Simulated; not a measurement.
# Bi4Nd2Pd2, a composed functional: a self-consistent calculation at fixed positions

Program: an electronic-structure code (development build), plane waves with its own PAW datasets. The cell is a known structure type with other elements put in, at an estimated volume. It was generated, and needn't be a real material.

## Input

Lengths are in Å, energies in eV and positions fractional. Keys for the starting density, mixing and convergence are left out.

```yaml
crystal:
  lattice:
    - [4.588138, 0.0, 0.0]
    - [0.0, 4.588138, 0.0]
    - [0.0, 0.0, 9.829303]
  atoms:
    - { symbol: Bi, position: [0.25, 0.25, 0.8174] }
    - { symbol: Bi, position: [0.75, 0.75, 0.1826] }
    - { symbol: Nd, position: [0.75, 0.75, 0.7617] }
    - { symbol: Nd, position: [0.25, 0.25, 0.2383] }
    - { symbol: Bi, position: [0.75, 0.25, 0.5] }
    - { symbol: Bi, position: [0.25, 0.75, 0.5] }
    - { symbol: Pd, position: [0.75, 0.25, 0.0] }
    - { symbol: Pd, position: [0.25, 0.75, 0.0] }
kpoints:
  mp_grid: { grid: [4, 4, 2], shift: [0.5, 0.5, 0.5] }
magnetization:
  spin_polarized: false
scf:
  occupations: { method: fermi_dirac }
  lower_state_search: standard
hamiltonian:
  pseudopotentials: { kind: paw }
  xc: { exchange: r2scan, correlation: pbesol }
basis:
  ecutwfc: 500
```

## Result

- Free energy: -78403.0618 eV per cell, -9800.3827 eV per atom (its zero depends on the PAW datasets)
- Energy extrapolated to zero smearing: -78402.7240 eV per cell
- Valence electrons: 124
- k-points at the start of the run: 16 (the crystal's symmetry wasn't imposed)
- Spin: not polarised

Electrons near each atom are the smooth valence density's integral over a sphere (radii in Å: Bi 1.40, Nd 1.40, Pd 1.40). The spheres may overlap, only waves up to 11 Å⁻¹ are summed, and the values aren't ionic charges.

| Atom | Electrons |
|---|---|
| Bi 1 | 12.96 |
| Bi 2 | 12.96 |
| Nd 3 | 11.51 |
| Nd 4 | 11.51 |
| Bi 5 | 12.90 |
| Bi 6 | 12.90 |
| Pd 7 | 17.27 |
| Pd 8 | 17.27 |

Long-wave Fourier components of the smooth valence density, as its integral over the cell times exp(-iG·r), in electrons:

| h k l | d, Å | Re | Im |
|---|---|---|---|
| 0 0 1 | 9.829 | 19.9 | 0.00 |
| 0 0 2 | 4.915 | 18.2 | 0.00 |
| 0 1 1 | 4.157 | 1.12 | 0.00 |
| 0 1 -1 | 4.157 | -1.12 | 0.00 |
| 1 0 1 | 4.157 | 1.12 | 0.00 |
| 1 0 -1 | 4.157 | -1.12 | 0.00 |
| 0 1 2 | 3.354 | 11.1 | 0.00 |
| 0 1 -2 | 3.354 | -11.1 | 0.00 |
| 1 0 2 | 3.354 | 11.1 | 0.00 |
| 1 0 -2 | 3.354 | -11.1 | 0.00 |
| 0 0 3 | 3.276 | -12.0 | 0.00 |
| 1 1 0 | 3.244 | 10.7 | 0.00 |
| 1 -1 0 | 3.244 | -10.7 | 0.00 |
| 1 1 1 | 3.081 | -0.03 | 0.00 |

This state isn't known to be the ground state.
